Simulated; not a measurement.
# MnCl3Rb, PBE: a self-consistent calculation at fixed positions

Program: an electronic-structure code (development build), plane waves with its own PAW datasets. The cell is a known structure type with other elements put in, at an estimated volume. It was generated, and needn't be a real material.

## Input

Lengths are in Å, energies in eV and positions fractional. Keys for the starting density, mixing and convergence are left out.

```yaml
crystal:
  lattice:
    - [5.22912755, 0.0, 0.0]
    - [0.0, 5.22912755, 0.0]
    - [0.0, 0.0, 5.22912755]
  atoms:
    - { symbol: Mn, position: [0.0, 0.0, 0.0], spin: 5.0 }
    - { symbol: Cl, position: [0.5, 0.0, 0.0] }
    - { symbol: Cl, position: [0.0, 0.5, 0.0] }
    - { symbol: Cl, position: [0.0, 0.0, 0.5] }
    - { symbol: Rb, position: [0.5, 0.5, 0.5] }
kpoints:
  mp_grid: { grid: [4, 4, 4], shift: [0.0, 0.0, 0.0] }
magnetization:
  spin_polarized: true
scf:
  occupations: { method: fermi_dirac, width: 0.0427 }
hamiltonian:
  pseudopotentials: { kind: paw }
  xc: pbe
basis:
  ecutwfc: 420
```

## Result

- Free energy: -10411.8622 eV per cell, -2082.3724 eV per atom (its zero depends on the PAW datasets)
- Energy extrapolated to zero smearing: -10411.8622 eV per cell
- Valence electrons: 45
- k-points at the start of the run: 10
- Spin: collinear
- Total spin moment of the cell: about 5.0 μB

Electrons near each atom are the smooth valence density's integral over a sphere (radii in Å: Mn 1.40, Cl 1.28, Rb 1.40). The spheres may overlap, only waves up to 11 Å⁻¹ are summed, and the values aren't ionic charges. The spin moments are the program's own, from other spheres that don't overlap.

| Atom | Electrons | Spin moment, μB |
|---|---|---|
| Mn 1 | 13.70 | 4.46 |
| Cl 2 | 6.22 | 0.06 |
| Cl 3 | 6.22 | 0.06 |
| Cl 4 | 6.22 | 0.06 |
| Rb 5 | 7.42 | 0.00 |

Long-wave Fourier components of the smooth valence density, as the integral over the cell of the density times exp(-iG·r), in electrons:

| h k l | d, Å | Re | Im |
|---|---|---|---|
| 0 0 1 | 5.229 | 11.8 | 0.00 |
| 0 1 0 | 5.229 | 11.8 | 0.00 |
| 1 0 0 | 5.229 | 11.8 | 0.00 |
| 0 1 1 | 3.698 | 12.0 | 0.00 |
| 0 1 -1 | 3.698 | 12.0 | 0.00 |
| 1 0 1 | 3.698 | 12.0 | 0.00 |
| 1 0 -1 | 3.698 | 12.0 | 0.00 |
| 1 1 0 | 3.698 | 12.0 | 0.00 |
| 1 -1 0 | 3.698 | 12.0 | 0.00 |
| 1 1 1 | 3.019 | -4.58 | 0.00 |
| 1 1 -1 | 3.019 | -4.58 | 0.00 |
| 1 -1 1 | 3.019 | -4.58 | 0.00 |
| 1 -1 -1 | 3.019 | -4.58 | 0.00 |
| 0 0 2 | 2.615 | 21.3 | 0.00 |

This state isn't known to be the ground state.
